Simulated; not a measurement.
# P2Si2Ti2, PBE: a self-consistent calculation at fixed positions

Program: an electronic-structure code (development build), plane waves with its own PAW datasets. The cell is a known structure type with other elements put in, then strained and with its atoms displaced. It was generated, and needn't be a real material.

## Input

Lengths are in Å, energies in eV and positions fractional. Keys for the starting density, mixing and convergence are left out.

```yaml
crystal:
  lattice:
    - [3.372571, 0.00633, 0.031206]
    - [0.00633, 3.3394, 0.000825]
    - [0.070614, 0.001867, 7.674929]
  atoms:
    - { symbol: P, position: [0.267812, 0.300196, 0.62168] }
    - { symbol: P, position: [0.772379, 0.763285, 0.383996] }
    - { symbol: Si, position: [0.777862, 0.262662, 0.018473] }
    - { symbol: Si, position: [0.268386, 0.752621, 0.995098] }
    - { symbol: Ti, position: [0.250179, 0.249451, 0.282473] }
    - { symbol: Ti, position: [0.718598, 0.806551, 0.721324] }
kpoints:
  mp_grid: { grid: [5, 5, 3], shift: [0.0, 0.5, 0.0] }
magnetization:
  spin_polarized: false
scf:
  occupations: { method: fermi_dirac }
  lower_state_search: "off"
hamiltonian:
  pseudopotentials: { kind: paw }
  xc: pbe
basis:
  ecutwfc: 420
```

## Result

- Free energy: -7786.0101 eV per cell, -1297.6683 eV per atom (its zero depends on the PAW datasets)
- Energy extrapolated to zero smearing: -7785.9767 eV per cell
- Valence electrons: 42
- k-points at the start of the run: 38
- Spin: not polarised

Electrons near each atom are the smooth valence density's integral over a sphere (radii in Å: P 1.39, Si 1.40, Ti 1.40). The spheres may overlap, only waves up to 11 Å⁻¹ are summed, and the values aren't ionic charges.

| Atom | Electrons |
|---|---|
| P 1 | 4.72 |
| P 2 | 4.70 |
| Si 3 | 3.80 |
| Si 4 | 3.80 |
| Ti 5 | 11.25 |
| Ti 6 | 11.22 |

Long-wave Fourier components of the smooth valence density, as its integral over the cell times exp(-iG·r), in electrons:

| h k l | d, Å | Re | Im |
|---|---|---|---|
| 0 0 1 | 7.674 | -3.91 | -0.12 |
| 0 0 2 | 3.837 | -12.0 | 0.05 |
| 1 0 0 | 3.372 | -1.45 | -0.19 |
| 0 1 0 | 3.339 | 2.21 | -0.41 |
| 1 0 1 | 3.108 | -11.5 | -1.71 |
| 1 0 -1 | 3.066 | 12.0 | 1.96 |
| 0 1 1 | 3.062 | -12.1 | 2.18 |
| 0 1 -1 | 3.062 | 11.6 | -1.87 |
| 0 0 3 | 2.558 | 9.56 | -0.48 |
| 1 0 2 | 2.556 | 3.80 | 0.80 |
| 0 1 2 | 2.519 | 0.10 | 0.06 |
| 0 1 -2 | 2.518 | -4.29 | 0.65 |
| 1 0 -2 | 2.510 | -1.39 | -0.64 |
| 1 1 0 | 2.377 | -12.5 | 1.29 |

This state isn't known to be the ground state.
